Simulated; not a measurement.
# W2F2, PBE0: a self-consistent calculation at fixed positions

Program: an electronic-structure code (development build), plane waves with its own PAW datasets. The cell is a known structure type with other elements put in, then strained and with its atoms displaced. It was generated, and needn't be a real material.

## Input

Lengths are in Å, energies in eV and positions fractional. Keys for the starting density, mixing and convergence are left out.

```yaml
crystal:
  lattice:
    - [4.387641, 0.010889, 0.042672]
    - [0.013169, 5.382625, 0.03651]
    - [0.071429, 0.031802, 4.59947]
  atoms:
    - { symbol: W, position: [0.039368, 0.211579, 0.237111], spin: 1.0 }
    - { symbol: W, position: [0.956584, 0.85593, 0.751825], spin: 1.0 }
    - { symbol: F, position: [0.565706, 0.754624, 0.231456] }
    - { symbol: F, position: [0.572757, 0.337834, 0.791844] }
kpoints:
  mp_grid: { grid: [4, 4, 4], shift: [0, 0, 0] }
magnetization:
  spin_polarized: true
scf:
  occupations: { method: fermi_dirac, width: 0.1408 }
hamiltonian:
  pseudopotentials: { kind: paw }
  xc: pbe0
basis:
  ecutwfc: 420
```

## Result

- Free energy: -22369.8392 eV per cell, -5592.4598 eV per atom (its zero depends on the PAW datasets)
- Energy extrapolated to zero smearing: -22369.8387 eV per cell
- Valence electrons: 42
- k-points at the start of the run: 36
- Spin: collinear
- Total spin moment of the cell: about 0.0 μB

Electrons near each atom are the smooth valence density's integral over a sphere (radii in Å: W 1.40, F 0.96). The spheres may overlap, only waves up to 11 Å⁻¹ are summed, and the values aren't ionic charges. The spin moments are the program's own, from other spheres that don't overlap.

| Atom | Electrons | Spin moment, μB |
|---|---|---|
| W 1 | 11.75 | -2.92 |
| W 2 | 11.73 | 2.72 |
| F 3 | 6.61 | -0.03 |
| F 4 | 6.61 | 0.03 |

Long-wave Fourier components of the smooth valence density, as its integral over the cell times exp(-iG·r), in electrons:

| h k l | d, Å | Re | Im |
|---|---|---|---|
| 0 1 0 | 5.382 | 6.32 | -1.08 |
| 0 0 1 | 4.598 | 3.39 | -0.11 |
| 1 0 0 | 4.386 | 7.58 | 5.58 |
| 0 1 1 | 3.520 | -4.22 | -1.20 |
| 0 1 -1 | 3.473 | 3.02 | -1.08 |
| 1 1 0 | 3.408 | 5.97 | -2.97 |
| 1 -1 0 | 3.393 | 13.6 | 2.03 |
| 1 0 1 | 3.215 | -5.34 | 1.00 |
| 1 0 -1 | 3.135 | 2.85 | 0.58 |
| 1 1 1 | 2.776 | -19.0 | 8.84 |
| 1 -1 1 | 2.744 | 20.0 | 0.27 |
| 1 -1 -1 | 2.716 | -18.9 | -1.14 |
| 1 1 -1 | 2.702 | 21.0 | -9.35 |
| 0 2 0 | 2.691 | -14.2 | 7.97 |

This state isn't known to be the ground state.
